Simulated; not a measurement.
# Cl8Ag2Na4, PBE: a self-consistent calculation at fixed positions

Program: an electronic-structure code (development build), plane waves with its own PAW datasets. The cell is disordered. It was generated, and needn't be a real material.

## Input

Lengths are in Å, energies in eV and positions fractional. Keys for the starting density, mixing and convergence are left out.

```yaml
crystal:
  lattice:
    - [7.067017, 0.910018, -0.068238]
    - [0.305117, 7.205508, -0.421119]
    - [-0.220856, 0.204624, 7.075982]
  atoms:
    - { symbol: Cl, position: [0.96819, 0.869284, 0.780406] }
    - { symbol: Cl, position: [0.24507, 0.617351, 0.946613] }
    - { symbol: Cl, position: [0.215115, 0.303599, 0.065373] }
    - { symbol: Cl, position: [0.21511, 0.963787, 0.021413] }
    - { symbol: Cl, position: [0.510781, 0.074984, 0.195119] }
    - { symbol: Cl, position: [0.342252, 0.753272, 0.657009] }
    - { symbol: Cl, position: [0.983106, 0.213393, 0.742443] }
    - { symbol: Cl, position: [0.513475, 0.444332, 0.155205] }
    - { symbol: Ag, position: [0.59514, 0.185204, 0.834936] }
    - { symbol: Ag, position: [0.658161, 0.867917, 0.514143] }
    - { symbol: Na, position: [0.071995, 0.762512, 0.329291] }
    - { symbol: Na, position: [0.872536, 0.232968, 0.328148] }
    - { symbol: Na, position: [0.838328, 0.556506, 0.969699] }
    - { symbol: Na, position: [0.305804, 0.340521, 0.486558] }
kpoints:
  mp_grid: { grid: [3, 3, 3], shift: [0.5, 0.0, 0.5] }
magnetization:
  spin_polarized: false
scf:
  occupations: { method: fermi_dirac }
  lower_state_search: "off"
hamiltonian:
  pseudopotentials: { kind: paw }
  xc: pbe
basis:
  ecutwfc: 420
```

## Result

- Free energy: -29765.9717 eV per cell, -2126.1408 eV per atom (its zero depends on the PAW datasets)
- Energy extrapolated to zero smearing: -29765.9032 eV per cell
- Valence electrons: 130
- k-points at the start of the run: 14
- Spin: not polarised

Electrons near each atom are the smooth valence density's integral over a sphere (radii in Å: Cl 1.28, Ag 1.40, Na 1.40). The spheres may overlap, only waves up to 11 Å⁻¹ are summed, and the values aren't ionic charges.

| Atom | Electrons |
|---|---|
| Cl 1 | 6.17 |
| Cl 2 | 6.19 |
| Cl 3 | 6.20 |
| Cl 4 | 6.17 |
| Cl 5 | 6.20 |
| Cl 6 | 6.18 |
| Cl 7 | 6.18 |
| Cl 8 | 6.24 |
| Ag 9 | 17.76 |
| Ag 10 | 17.81 |
| Na 11 | 8.14 |
| Na 12 | 8.14 |
| Na 13 | 8.16 |
| Na 14 | 8.12 |

Long-wave Fourier components of the smooth valence density, as its integral over the cell times exp(-iG·r), in electrons:

| h k l | d, Å | Re | Im |
|---|---|---|---|
| 0 1 0 | 7.117 | 13.0 | -7.66 |
| 0 0 1 | 7.075 | 4.34 | 8.34 |
| 1 0 0 | 7.019 | -10.1 | 5.44 |
| 1 1 0 | 5.482 | -3.11 | 22.7 |
| 0 1 -1 | 5.081 | -12.6 | -22.0 |
| 1 0 -1 | 5.065 | 9.95 | -4.23 |
| 0 1 1 | 4.957 | -11.8 | -6.82 |
| 1 0 1 | 4.905 | -4.29 | -12.6 |
| 1 -1 0 | 4.622 | -10.0 | 1.99 |
| 1 1 -1 | 4.429 | 16.2 | -4.61 |
| 1 1 1 | 4.243 | 5.18 | -0.06 |
| 1 -1 -1 | 3.878 | -8.38 | -23.2 |
| 1 -1 1 | 3.861 | -12.8 | -34.9 |
| 0 2 0 | 3.559 | -24.1 | 7.50 |

This state isn't known to be the ground state.
